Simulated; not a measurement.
# Rb2C8Ag2, PBE with spin-orbit coupling: a self-consistent calculation at fixed positions

Program: an electronic-structure code (development build), plane waves with its own PAW datasets. The cell is a known structure type with other elements put in, then strained and with its atoms displaced. It was generated, and needn't be a real material.

## Input

Lengths are in Å, energies in eV and positions fractional. Keys for the starting density, mixing and convergence are left out.

```yaml
crystal:
  lattice:
    - [0.007685, 4.156081, 0.012074]
    - [3.561569, -2.071234, -0.130193]
    - [1.328223, -0.055128, -19.98213]
  atoms:
    - { symbol: Rb, position: [0.973614, 0.001263, 0.249355] }
    - { symbol: Rb, position: [0.046823, 0.006407, 0.751607] }
    - { symbol: C, position: [0.805559, 0.385896, 0.891812] }
    - { symbol: C, position: [0.414175, 0.623107, 0.607861] }
    - { symbol: C, position: [0.195155, 0.612647, 0.108459] }
    - { symbol: C, position: [0.587466, 0.394192, 0.390299] }
    - { symbol: Ag, position: [0.496479, 0.508, 0.498735] }
    - { symbol: Ag, position: [0.992617, 0.487049, 0.000846] }
    - { symbol: C, position: [0.685403, 0.319853, 0.828558] }
    - { symbol: C, position: [0.385797, 0.668242, 0.670996] }
    - { symbol: C, position: [0.299242, 0.675074, 0.172637] }
    - { symbol: C, position: [0.632384, 0.33638, 0.32678] }
kpoints:
  mp_grid: { grid: [5, 5, 1], shift: [0.5, 0.0, 0.5] }
magnetization:
  noncollinear: true
  spin_orbit: true
scf:
  occupations: { method: fermi_dirac, width: 0.0567 }
hamiltonian:
  pseudopotentials: { kind: paw_fr }
  xc: pbe
basis:
  ecutwfc: 420
```

## Result

- Free energy: -23706.3081 eV per cell, -1975.5257 eV per atom (its zero depends on the PAW datasets)
- Energy extrapolated to zero smearing: -23706.1667 eV per cell
- Valence electrons: 88
- k-points at the start of the run: 13
- Spin: spinor wavefunctions, with every site's spin moment under 0.01 μB

Electrons near each atom are the smooth valence density's integral over a sphere (radii in Å: Rb 1.40, C 1.06, Ag 1.40). The spheres may overlap, only waves up to 11 Å⁻¹ are summed, and the values aren't ionic charges.

| Atom | Electrons |
|---|---|
| Rb 1 | 7.52 |
| Rb 2 | 7.51 |
| C 3 | 3.78 |
| C 4 | 3.89 |
| C 5 | 3.78 |
| C 6 | 3.81 |
| Ag 7 | 17.78 |
| Ag 8 | 17.80 |
| C 9 | 3.82 |
| C 10 | 3.92 |
| C 11 | 3.82 |
| C 12 | 3.85 |

Long-wave Fourier components of the smooth valence density, as its integral over the cell times exp(-iG·r), in electrons:

| h k l | d, Å | Re | Im |
|---|---|---|---|
| 0 0 1 | 19.924 | 0.14 | -0.33 |
| 0 0 2 | 9.962 | 14.4 | 0.17 |
| 0 0 3 | 6.641 | -0.23 | -0.37 |
| 0 0 4 | 4.981 | 28.1 | -0.13 |
| 0 0 5 | 3.985 | 0.40 | -1.03 |
| 1 0 0 | 3.593 | 1.24 | -0.15 |
| 1 -1 0 | 3.580 | 1.74 | 1.17 |
| 1 0 1 | 3.565 | 33.7 | 0.33 |
| 1 -1 -1 | 3.558 | -33.3 | -0.77 |
| 0 1 1 | 3.557 | 0.53 | -1.66 |
| 0 1 0 | 3.549 | -31.0 | -0.46 |
| 1 0 -1 | 3.508 | 33.9 | 1.33 |
| 1 -1 1 | 3.490 | -34.1 | -0.68 |
| 0 1 2 | 3.456 | -21.8 | -0.25 |

A later search on this cell and these settings reached a state 21 meV per atom lower, so the state above isn't the ground state.
